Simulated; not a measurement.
# Eu2As2Mn2F2, PBE: a self-consistent calculation at fixed positions

Program: an electronic-structure code (development build), plane waves with its own PAW datasets. The cell is strained, with displaced atoms. It was generated, and needn't be a real material.

## Input

Lengths are in Å, energies in eV and positions fractional. Keys for the starting density, mixing and convergence are left out.

```yaml
crystal:
  lattice:
    - [4.245701, 0.02886, 0.027584]
    - [0.02886, 4.255266, -0.028056]
    - [0.060784, -0.061825, 8.753417]
  atoms:
    - { symbol: Eu, position: [0.508235, 0.036009, 0.307954] }
    - { symbol: Eu, position: [0.106777, 0.496758, 0.622244] }
    - { symbol: As, position: [0.044948, 0.547621, 0.166307] }
    - { symbol: As, position: [0.479727, 0.03598, 0.826033] }
    - { symbol: Mn, position: [0.010946, 0.979158, 0.998105] }
    - { symbol: Mn, position: [0.471681, 0.538417, 0.998222] }
    - { symbol: F, position: [0.515698, 0.535751, 0.513363] }
    - { symbol: F, position: [0.962411, 0.001946, 0.532471] }
kpoints:
  mp_grid: { grid: [4, 4, 2], shift: [0.0, 0.0, 0.0] }
magnetization:
  spin_polarized: false
scf:
  occupations: { method: fermi_dirac }
  lower_state_search: "off"
hamiltonian:
  pseudopotentials: { kind: paw }
  xc: pbe
basis:
  ecutwfc: 420
```

## Result

- Free energy: -36651.7563 eV per cell, -4581.4695 eV per atom (its zero depends on the PAW datasets)
- Energy extrapolated to zero smearing: -36650.7720 eV per cell
- Valence electrons: 108
- k-points at the start of the run: 20
- Spin: not polarised

Electrons near each atom are the smooth valence density's integral over a sphere (radii in Å: Eu 1.40, As 1.40, Mn 1.40, F 0.96). The spheres may overlap, only waves up to 11 Å⁻¹ are summed, and the values aren't ionic charges.

| Atom | Electrons |
|---|---|
| Eu 1 | 14.67 |
| Eu 2 | 14.93 |
| As 3 | 14.24 |
| As 4 | 14.08 |
| Mn 5 | 14.35 |
| Mn 6 | 14.38 |
| F 7 | 6.77 |
| F 8 | 6.70 |

Long-wave Fourier components of the smooth valence density, as its integral over the cell times exp(-iG·r), in electrons:

| h k l | d, Å | Re | Im |
|---|---|---|---|
| 0 0 1 | 8.752 | 12.1 | -1.11 |
| 0 0 2 | 4.376 | 14.6 | -7.89 |
| 0 1 0 | 4.255 | 0.35 | 3.74 |
| 1 0 0 | 4.245 | -2.97 | -12.9 |
| 0 1 -1 | 3.847 | 1.29 | 3.04 |
| 1 0 1 | 3.840 | 2.02 | -4.24 |
| 0 1 1 | 3.806 | 6.97 | 6.45 |
| 1 0 -1 | 3.799 | -5.53 | -0.26 |
| 0 1 -2 | 3.072 | -14.3 | -24.9 |
| 1 0 2 | 3.068 | 1.06 | -31.4 |
| 0 1 2 | 3.030 | -2.55 | 37.7 |
| 1 0 -2 | 3.026 | 15.3 | 32.5 |
| 1 1 0 | 3.026 | -4.20 | 14.7 |
| 1 -1 0 | 2.985 | -6.01 | 5.03 |

This state isn't known to be the ground state.
